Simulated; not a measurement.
# Br2Yb2O2, r2SCAN: a self-consistent calculation at fixed positions

Program: an electronic-structure code (development build), plane waves with its own PAW datasets. The cell matches entry 1542172 of the Crystallography Open Database, at 1.006 times its volume per atom.

## Input

Lengths are in Å, energies in eV and positions fractional. Keys for the starting density, mixing and convergence are left out.

```yaml
crystal:
  lattice:
    - [3.792795, 0.0, 0.0]
    - [0.0, 3.792795, 0.0]
    - [0.0, 0.0, 8.326771]
  atoms:
    - { symbol: Br, position: [0.0, 0.5, 0.67] }
    - { symbol: Br, position: [0.5, 0.0, 0.33] }
    - { symbol: Yb, position: [0.0, 0.5, 0.133] }
    - { symbol: Yb, position: [0.5, 0.0, 0.867] }
    - { symbol: O, position: [0.0, 0.0, 0.0] }
    - { symbol: O, position: [0.5, 0.5, 0.0] }
kpoints:
  mp_grid: { grid: [5, 5, 2], shift: [0.0, 0.0, 0.5] }
magnetization:
  spin_polarized: false
scf:
  occupations: { method: fermi_dirac }
  lower_state_search: standard
hamiltonian:
  pseudopotentials: { kind: paw }
  xc: r2scan
basis:
  ecutwfc: 500
```

## Result

- Free energy: -34345.5703 eV per cell, -5724.2617 eV per atom (its zero depends on the PAW datasets)
- Energy extrapolated to zero smearing: -34345.3432 eV per cell
- Valence electrons: 74
- k-points at the start of the run: 6
- Spin: not polarised

Electrons near each atom are the smooth valence density's integral over a sphere (radii in Å: Br 1.40, Yb 1.40, O 0.95). The spheres may overlap, only waves up to 11 Å⁻¹ are summed, and the values aren't ionic charges.

| Atom | Electrons |
|---|---|
| Br 1 | 6.12 |
| Br 2 | 6.12 |
| Yb 3 | 22.12 |
| Yb 4 | 22.12 |
| O 5 | 5.79 |
| O 6 | 5.79 |

Long-wave Fourier components of the smooth valence density, as its integral over the cell times exp(-iG·r), in electrons:

| h k l | d, Å | Re | Im |
|---|---|---|---|
| 0 0 1 | 8.327 | 35.7 | 0.00 |
| 0 0 2 | 4.163 | 2.07 | 0.00 |
| 0 1 1 | 3.452 | 0.00 | 19.7 |
| 0 1 -1 | 3.452 | 0.00 | -19.7 |
| 1 0 1 | 3.452 | 0.00 | -19.7 |
| 1 0 -1 | 3.452 | 0.00 | 19.7 |
| 0 1 2 | 2.804 | 0.00 | 35.5 |
| 0 1 -2 | 2.804 | 0.00 | -35.5 |
| 1 0 2 | 2.804 | 0.00 | -35.5 |
| 1 0 -2 | 2.804 | 0.00 | 35.5 |
| 0 0 3 | 2.776 | -11.7 | 0.00 |
| 1 1 0 | 2.682 | -26.4 | 0.00 |
| 1 -1 0 | 2.682 | -26.4 | 0.00 |
| 1 1 1 | 2.553 | -9.73 | 0.00 |

This state isn't known to be the ground state.
